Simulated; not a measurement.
# Te6Rb2Hf2Ag2, PBE: a self-consistent calculation at fixed positions

Program: an electronic-structure code (development build), plane waves with its own PAW datasets. The cell is disordered. It was generated, and needn't be a real material.

## Input

Lengths are in Å, energies in eV and positions fractional. Keys for the starting density, mixing and convergence are left out.

```yaml
crystal:
  lattice:
    - [7.341036, 0.265544, -0.218168]
    - [-0.085587, 6.034433, 1.478604]
    - [0.09557, 0.26349, 9.25902]
  atoms:
    - { symbol: Te, position: [0.543204, 0.034861, 0.896388] }
    - { symbol: Te, position: [0.274721, 0.671878, 0.972631] }
    - { symbol: Rb, position: [0.951623, 0.273547, 0.955913] }
    - { symbol: Rb, position: [0.017401, 0.200331, 0.388872] }
    - { symbol: Te, position: [0.595308, 0.633462, 0.793368] }
    - { symbol: Te, position: [0.011652, 0.653934, 0.516063] }
    - { symbol: Hf, position: [0.393761, 0.576033, 0.317272] }
    - { symbol: Hf, position: [0.583073, 0.082297, 0.228463] }
    - { symbol: Te, position: [0.672581, 0.361504, 0.585838] }
    - { symbol: Te, position: [0.767677, 0.637133, 0.144958] }
    - { symbol: Ag, position: [0.298527, 0.373101, 0.698333] }
    - { symbol: Ag, position: [0.956284, 0.855332, 0.768347] }
kpoints:
  mp_grid: { grid: [3, 3, 2], shift: [0.0, 0.0, 0.5] }
magnetization:
  spin_polarized: false
scf:
  occupations: { method: fermi_dirac }
  lower_state_search: "off"
hamiltonian:
  pseudopotentials: { kind: paw }
  xc: pbe
basis:
  ecutwfc: 420
```

## Result

- Free energy: -95034.5370 eV per cell, -7919.5447 eV per atom (its zero depends on the PAW datasets)
- Energy extrapolated to zero smearing: -95034.3465 eV per cell
- Valence electrons: 204
- k-points at the start of the run: 9
- Spin: not polarised

Electrons near each atom are the smooth valence density's integral over a sphere (radii in Å: Te 1.40, Rb 1.40, Hf 1.40, Ag 1.40). The spheres may overlap, only waves up to 11 Å⁻¹ are summed, and the values aren't ionic charges.

| Atom | Electrons |
|---|---|
| Te 1 | 14.06 |
| Te 2 | 14.06 |
| Rb 3 | 7.50 |
| Rb 4 | 7.51 |
| Te 5 | 14.09 |
| Te 6 | 14.07 |
| Hf 7 | 23.59 |
| Hf 8 | 23.57 |
| Te 9 | 14.04 |
| Te 10 | 14.04 |
| Ag 11 | 17.95 |
| Ag 12 | 17.91 |

Long-wave Fourier components of the smooth valence density, as its integral over the cell times exp(-iG·r), in electrons:

| h k l | d, Å | Re | Im |
|---|---|---|---|
| 0 0 1 | 8.929 | 3.18 | 8.66 |
| 1 0 0 | 7.346 | -31.7 | 10.3 |
| 0 1 0 | 5.990 | -28.6 | 17.4 |
| 1 0 -1 | 5.738 | -18.6 | -16.1 |
| 0 1 1 | 5.728 | 21.4 | 10.5 |
| 1 0 1 | 5.610 | -7.84 | 28.6 |
| 1 1 0 | 4.688 | 8.75 | 37.6 |
| 1 -1 0 | 4.598 | -0.14 | 8.97 |
| 1 1 1 | 4.526 | -19.8 | -9.68 |
| 1 -1 -1 | 4.508 | -30.7 | -16.7 |
| 0 0 2 | 4.464 | -36.6 | 10.4 |
| 0 1 -1 | 4.457 | 25.7 | 16.2 |
| 0 1 2 | 4.146 | -23.2 | 11.3 |
| 1 1 -1 | 3.855 | -7.66 | -9.84 |

This state isn't known to be the ground state.
